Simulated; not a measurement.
# Ba2FVO6, LDA: a self-consistent calculation at fixed positions

Program: an electronic-structure code (development build), plane waves with its own PAW datasets. The cell is a known structure type with other elements put in, at an estimated volume. It was generated, and needn't be a real material.

## Input

Lengths are in Å, energies in eV and positions fractional. Keys for the starting density, mixing and convergence are left out.

```yaml
crystal:
  lattice:
    - [0.0, 3.9856188, 3.9856188]
    - [3.9856188, 0.0, 3.9856188]
    - [3.9856188, 3.9856188, 0.0]
  atoms:
    - { symbol: Ba, position: [0.25, 0.25, 0.25] }
    - { symbol: Ba, position: [0.75, 0.75, 0.75] }
    - { symbol: F, position: [0.0, 0.0, 0.0] }
    - { symbol: V, position: [0.5, 0.5, 0.5] }
    - { symbol: O, position: [0.753, 0.247, 0.247] }
    - { symbol: O, position: [0.247, 0.753, 0.247] }
    - { symbol: O, position: [0.247, 0.753, 0.753] }
    - { symbol: O, position: [0.753, 0.247, 0.753] }
    - { symbol: O, position: [0.247, 0.247, 0.753] }
    - { symbol: O, position: [0.753, 0.753, 0.247] }
kpoints:
  mp_grid: { grid: [4, 4, 4], shift: [0.0, 0.0, 0.0] }
magnetization:
  spin_polarized: false
scf:
  occupations: { method: tetrahedron }
  lower_state_search: "off"
hamiltonian:
  pseudopotentials: { kind: paw }
  xc: lda
basis:
  ecutwfc: 420
```

## Result

- Free energy: -18541.3264 eV per cell, -1854.1326 eV per atom (its zero depends on the PAW datasets)
- Valence electrons: 76
- k-points at the start of the run: 8
- Spin: not polarised

Electrons near each atom are the smooth valence density's integral over a sphere (radii in Å: Ba 1.40, F 0.96, V 1.40, O 0.95). The spheres may overlap, only waves up to 11 Å⁻¹ are summed, and the values aren't ionic charges.

| Atom | Electrons |
|---|---|
| Ba 1 | 7.42 |
| Ba 2 | 7.42 |
| F 3 | 6.41 |
| V 4 | 12.72 |
| O 5 | 5.46 |
| O 6 | 5.46 |
| O 7 | 5.46 |
| O 8 | 5.46 |
| O 9 | 5.46 |
| O 10 | 5.46 |

Long-wave Fourier components of the smooth valence density, as its integral over the cell times exp(-iG·r), in electrons:

| h k l | d, Å | Re | Im |
|---|---|---|---|
| 1 1 1 | 4.602 | -3.54 | 0.00 |
| 0 0 1 | 4.602 | -3.54 | 0.00 |
| 0 1 0 | 4.602 | -3.54 | 0.00 |
| 1 0 0 | 4.602 | -3.54 | 0.00 |
| 0 1 1 | 3.986 | 15.2 | 0.00 |
| 1 0 1 | 3.986 | 15.2 | 0.00 |
| 1 1 0 | 3.986 | 15.2 | 0.00 |
| 1 1 2 | 2.818 | 10.4 | 0.00 |
| 1 -1 0 | 2.818 | 10.4 | 0.00 |
| 0 1 -1 | 2.818 | 10.4 | 0.00 |
| 1 0 -1 | 2.818 | 10.4 | 0.00 |
| 1 2 1 | 2.818 | 10.4 | 0.00 |
| 2 1 1 | 2.818 | 10.4 | 0.00 |
| 1 2 2 | 2.403 | -2.37 | 0.00 |

This state isn't known to be the ground state.
